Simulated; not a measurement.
# Dy2Cl4, PBE +U: a self-consistent calculation at fixed positions

Program: an electronic-structure code (development build), plane waves with its own PAW datasets. The cell is a known structure type with other elements put in, at an estimated volume. It was generated, and needn't be a real material.

## Input

Lengths are in Å, energies in eV and positions fractional. Keys for the starting density, mixing and convergence are left out.

```yaml
crystal:
  lattice:
    - [3.36720305, 3.36720305, 0.0]
    - [-3.36720305, 3.36720305, 0.0]
    - [0.0, 0.0, 6.73440611]
  atoms:
    - { symbol: Dy, position: [0.0, 0.0, 0.0], spin: 4.0 }
    - { symbol: Dy, position: [0.5, 0.5, 0.5], spin: -4.0 }
    - { symbol: Cl, position: [0.5, 0.0, 0.25] }
    - { symbol: Cl, position: [0.0, 0.5, 0.75] }
    - { symbol: Cl, position: [0.5, 0.0, 0.75] }
    - { symbol: Cl, position: [0.0, 0.5, 0.25] }
kpoints:
  mp_grid: { grid: [4, 4, 3], shift: [0.5, 0.5, 0.5] }
magnetization:
  spin_polarized: true
scf:
  occupations: { method: fermi_dirac, width: 0.0224 }
hamiltonian:
  pseudopotentials: { kind: paw }
  xc: pbe
  hubbard:
    projectors: all-electron-ortho-atomic
    sites: [{ species: Dy, l: f, u_eff: 3.46 }]
basis:
  ecutwfc: 420
```

## Result

- Free energy: -25541.3040 eV per cell, -4256.8840 eV per atom (its zero depends on the PAW datasets)
- Energy extrapolated to zero smearing: -25541.3040 eV per cell
- Valence electrons: 68
- k-points at the start of the run: 24 (the crystal's symmetry wasn't imposed)
- Spin: collinear
- Total spin moment of the cell: about 0.0 μB

Electrons near each atom are the smooth valence density's integral over a sphere (radii in Å: Dy 1.40, Cl 1.28). The spheres may overlap, only waves up to 11 Å⁻¹ are summed, and the values aren't ionic charges. The spin moments are the program's own, from other spheres that don't overlap.

| Atom | Electrons | Spin moment, μB |
|---|---|---|
| Dy 1 | 17.91 | 3.99 |
| Dy 2 | 17.91 | -3.99 |
| Cl 3 | 6.28 | 0.00 |
| Cl 4 | 6.28 | 0.00 |
| Cl 5 | 6.28 | 0.00 |
| Cl 6 | 6.28 | 0.00 |

Long-wave Fourier components of the smooth valence density, as the integral over the cell of the density times exp(-iG·r), in electrons:

| h k l | d, Å | Re | Im |
|---|---|---|---|
| 0 1 1 | 3.888 | 29.7 | 0.00 |
| 0 1 -1 | 3.888 | 29.7 | 0.00 |
| 1 0 1 | 3.888 | 29.7 | 0.00 |
| 1 0 -1 | 3.888 | 29.7 | 0.00 |
| 0 0 2 | 3.367 | 11.1 | 0.00 |
| 1 1 0 | 3.367 | 11.1 | 0.00 |
| 1 -1 0 | 3.367 | 11.1 | 0.00 |
| 1 1 2 | 2.381 | 30.6 | 0.00 |
| 1 1 -2 | 2.381 | 30.6 | 0.00 |
| 1 -1 2 | 2.381 | 30.6 | 0.00 |
| 1 -1 -2 | 2.381 | 30.6 | 0.00 |
| 0 2 0 | 2.381 | 30.6 | 0.00 |
| 2 0 0 | 2.381 | 30.6 | 0.00 |
| 0 1 3 | 2.030 | 18.0 | 0.00 |

This state isn't known to be the ground state. An open f shell has many self-consistent states, and a run often ends in a higher one.
